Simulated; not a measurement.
# PbPd3, BLYP: a self-consistent calculation at fixed positions

Program: an electronic-structure code (development build), plane waves with its own PAW datasets. The cell matches entry 1538795 of the Crystallography Open Database, at 0.989 times its volume per atom.

## Input

Lengths are in Å, energies in eV and positions fractional. Keys for the starting density, mixing and convergence are left out.

```yaml
crystal:
  lattice:
    - [3.99888067, 0.0, 0.0]
    - [0.0, 3.99888067, 0.0]
    - [0.0, 0.0, 3.99888067]
  atoms:
    - { symbol: Pb, position: [0.0, 0.0, 0.0] }
    - { symbol: Pd, position: [0.0, 0.5, 0.5] }
    - { symbol: Pd, position: [0.5, 0.0, 0.5] }
    - { symbol: Pd, position: [0.5, 0.5, 0.0] }
kpoints:
  mp_grid: { grid: [5, 5, 5], shift: [0.0, 0.0, 0.0] }
magnetization:
  spin_polarized: false
scf:
  occupations: { method: cold, width: 0.0242 }
  lower_state_search: "off"
hamiltonian:
  pseudopotentials: { kind: paw }
  xc: blyp
basis:
  ecutwfc: 420
```

## Result

- Free energy: -32897.6474 eV per cell, -8224.4119 eV per atom (its zero depends on the PAW datasets)
- Energy extrapolated to zero smearing: -32897.6471 eV per cell
- Valence electrons: 68
- k-points at the start of the run: 10
- Spin: not polarised

Electrons near each atom are the smooth valence density's integral over a sphere (radii in Å: Pb 1.40, Pd 1.40). The spheres may overlap, only waves up to 11 Å⁻¹ are summed, and the values aren't ionic charges.

| Atom | Electrons |
|---|---|
| Pb 1 | 12.26 |
| Pd 2 | 17.45 |
| Pd 3 | 17.45 |
| Pd 4 | 17.45 |

Long-wave Fourier components of the smooth valence density, as its integral over the cell times exp(-iG·r), in electrons:

| h k l | d, Å | Re | Im |
|---|---|---|---|
| 0 0 1 | 3.999 | -4.48 | 0.00 |
| 0 1 0 | 3.999 | -4.48 | 0.00 |
| 1 0 0 | 3.999 | -4.48 | 0.00 |
| 0 1 1 | 2.828 | -4.11 | 0.00 |
| 0 1 -1 | 2.828 | -4.11 | 0.00 |
| 1 0 1 | 2.828 | -4.11 | 0.00 |
| 1 0 -1 | 2.828 | -4.11 | 0.00 |
| 1 1 0 | 2.828 | -4.11 | 0.00 |
| 1 -1 0 | 2.828 | -4.11 | 0.00 |
| 1 1 1 | 2.309 | 32.4 | 0.00 |
| 1 1 -1 | 2.309 | 32.4 | 0.00 |
| 1 -1 1 | 2.309 | 32.4 | 0.00 |
| 1 -1 -1 | 2.309 | 32.4 | 0.00 |
| 0 0 2 | 1.999 | 26.5 | 0.00 |

This state isn't known to be the ground state.
